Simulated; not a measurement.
# Sr2Cu2O4, r2SCAN: a self-consistent calculation at fixed positions

Program: an electronic-structure code (development build), plane waves with its own PAW datasets. The cell matches entry 2002258 of the Crystallography Open Database, at 1.047 times its volume per atom.

## Input

Lengths are in Å, energies in eV and positions fractional. Keys for the starting density, mixing and convergence are left out.

```yaml
crystal:
  lattice:
    - [1.81020939, 8.28989579, 0.0]
    - [1.81020939, -8.28989579, 0.0]
    - [0.0, 0.0, -3.98195288]
  atoms:
    - { symbol: Sr, position: [0.3314, 0.6686, 0.75], spin: 0.0 }
    - { symbol: Sr, position: [0.6686, 0.3314, 0.25], spin: 0.0 }
    - { symbol: Cu, position: [0.061, 0.939, 0.75], spin: 1.0 }
    - { symbol: Cu, position: [0.939, 0.061, 0.25], spin: -1.0 }
    - { symbol: O, position: [0.945, 0.055, 0.75], spin: 0.0 }
    - { symbol: O, position: [0.055, 0.945, 0.25], spin: 0.0 }
    - { symbol: O, position: [0.178, 0.822, 0.75], spin: 0.0 }
    - { symbol: O, position: [0.822, 0.178, 0.25], spin: 0.0 }
kpoints:
  mp_grid: { grid: [5, 5, 5], shift: [0.5, 0.5, 0.5] }
magnetization:
  spin_polarized: true
scf:
  occupations: { method: fermi_dirac }
hamiltonian:
  pseudopotentials: { kind: paw }
  xc: r2scan
basis:
  ecutwfc: 500
```

## Result

- Free energy: -22651.9058 eV per cell, -2831.4882 eV per atom (its zero depends on the PAW datasets)
- Energy extrapolated to zero smearing: -22651.8812 eV per cell
- Valence electrons: 82
- k-points at the start of the run: 27
- Spin: collinear
- Total spin moment of the cell: about -0.3 μB

Electrons near each atom are the smooth valence density's integral over a sphere (radii in Å: Sr 1.40, Cu 1.40, O 0.95). The spheres may overlap, only waves up to 11 Å⁻¹ are summed, and the values aren't ionic charges. The spin moments are the program's own, from other spheres that don't overlap.

| Atom | Electrons | Spin moment, μB |
|---|---|---|
| Sr 1 | 8.10 | 0.00 |
| Sr 2 | 8.10 | 0.00 |
| Cu 3 | 19.02 | -0.12 |
| Cu 4 | 19.02 | -0.12 |
| O 5 | 5.68 | -0.04 |
| O 6 | 5.68 | -0.04 |
| O 7 | 5.65 | -0.01 |
| O 8 | 5.65 | -0.01 |

Long-wave Fourier components of the smooth valence density, as its integral over the cell times exp(-iG·r), in electrons:

| h k l | d, Å | Re | Im |
|---|---|---|---|
| 1 -1 0 | 8.290 | 18.8 | 0.00 |
| 2 -2 0 | 4.145 | -5.14 | 0.00 |
| 1 -1 1 | 3.589 | 13.5 | 0.00 |
| 1 -1 -1 | 3.589 | -13.5 | 0.00 |
| 0 1 0 | 3.537 | 36.8 | 0.00 |
| 1 0 0 | 3.537 | 36.8 | 0.00 |
| 1 -2 0 | 3.029 | 16.8 | 0.00 |
| 2 -1 0 | 3.029 | 16.8 | 0.00 |
| 2 -2 1 | 2.872 | 18.9 | 0.00 |
| 2 -2 -1 | 2.872 | -18.9 | 0.00 |
| 3 -3 0 | 2.763 | -6.41 | 0.00 |
| 0 1 1 | 2.644 | -21.8 | 0.00 |
| 0 1 -1 | 2.644 | 21.8 | 0.00 |
| 1 0 1 | 2.644 | 21.8 | 0.00 |

This state isn't known to be the ground state.
